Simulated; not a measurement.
# Lu4In4Rh4, a composed functional: a self-consistent calculation at fixed positions

Program: an electronic-structure code (development build), plane waves with its own PAW datasets. The cell is a slab in vacuum. It was generated, and needn't be a real material.

## Input

Lengths are in Å, energies in eV and positions fractional. Keys for the starting density, mixing and convergence are left out.

```yaml
crystal:
  lattice:
    - [6.908935, 0.0, 0.0]
    - [0.002312, -8.498752, 0.0]
    - [0.0, 0.0, 19.30727154]
  atoms:
    - { symbol: Lu, position: [0.035154, 0.812027, 0.44024864] }
    - { symbol: Lu, position: [0.500359, 0.324758, 0.55585022] }
    - { symbol: Lu, position: [0.538779, 0.677957, 0.44900084] }
    - { symbol: Lu, position: [0.971764, 0.176086, 0.55281785] }
    - { symbol: In, position: [0.139405, 0.441797, 0.44541634] }
    - { symbol: In, position: [0.382736, 0.966038, 0.55820751] }
    - { symbol: In, position: [0.646812, 0.070844, 0.45159545] }
    - { symbol: In, position: [0.857442, 0.568065, 0.55701165] }
    - { symbol: Rh, position: [0.771843, 0.381578, 0.45200432] }
    - { symbol: Rh, position: [0.769623, 0.866587, 0.5540838] }
    - { symbol: Rh, position: [0.244389, 0.13729, 0.44544278] }
    - { symbol: Rh, position: [0.277951, 0.642925, 0.55975136] }
kpoints:
  mp_grid: { grid: [3, 2, 1], shift: [0.5, 0.0, 0.0] }
magnetization:
  spin_polarized: false
scf:
  occupations: { method: fermi_dirac }
  lower_state_search: "off"
hamiltonian:
  pseudopotentials: { kind: paw }
  xc:
    exchange: { pbe: { weight: 1.0, kappa: 0.926, mu: 0.1798 } }
    correlation: lda
efield:
  axis: 3
  dipole_correction: true
basis:
  ecutwfc: 420
```

## Result

- Free energy: -107240.9313 eV per cell, -8936.7443 eV per atom (its zero depends on the PAW datasets)
- Energy extrapolated to zero smearing: -107240.7702 eV per cell
- Valence electrons: 220
- k-points at the start of the run: 4
- Spin: not polarised

Electrons near each atom are the smooth valence density's integral over a sphere (radii in Å: Lu 1.40, In 1.40, Rh 1.40). The spheres may overlap, only waves up to 11 Å⁻¹ are summed, and the values aren't ionic charges.

| Atom | Electrons |
|---|---|
| Lu 1 | 22.73 |
| Lu 2 | 22.81 |
| Lu 3 | 22.80 |
| Lu 4 | 22.82 |
| In 5 | 11.57 |
| In 6 | 11.52 |
| In 7 | 11.56 |
| In 8 | 11.59 |
| Rh 9 | 16.28 |
| Rh 10 | 16.20 |
| Rh 11 | 16.15 |
| Rh 12 | 16.07 |

Long-wave Fourier components of the smooth valence density, as its integral over the cell times exp(-iG·r), in electrons:

| h k l | d, Å | Re | Im |
|---|---|---|---|
| 0 0 1 | 19.307 | -204 | 1.76 |
| 0 0 2 | 9.654 | 162 | -2.82 |
| 0 1 0 | 8.499 | -1.67 | 0.38 |
| 0 1 1 | 7.779 | 8.32 | 0.68 |
| 0 1 -1 | 7.779 | -5.12 | -0.42 |
| 1 0 0 | 6.909 | 0.69 | 6.17 |
| 1 0 1 | 6.505 | -2.59 | -10.1 |
| 1 0 -1 | 6.505 | 1.81 | -2.60 |
| 0 0 3 | 6.436 | -102 | 2.76 |
| 0 1 2 | 6.379 | -14.0 | -2.67 |
| 0 1 -2 | 6.379 | 11.2 | -0.26 |
| 1 0 2 | 5.618 | 3.49 | 13.3 |
| 1 0 -2 | 5.618 | -4.32 | 0.42 |
| 1 1 0 | 5.362 | 13.2 | -3.24 |

This state isn't known to be the ground state.
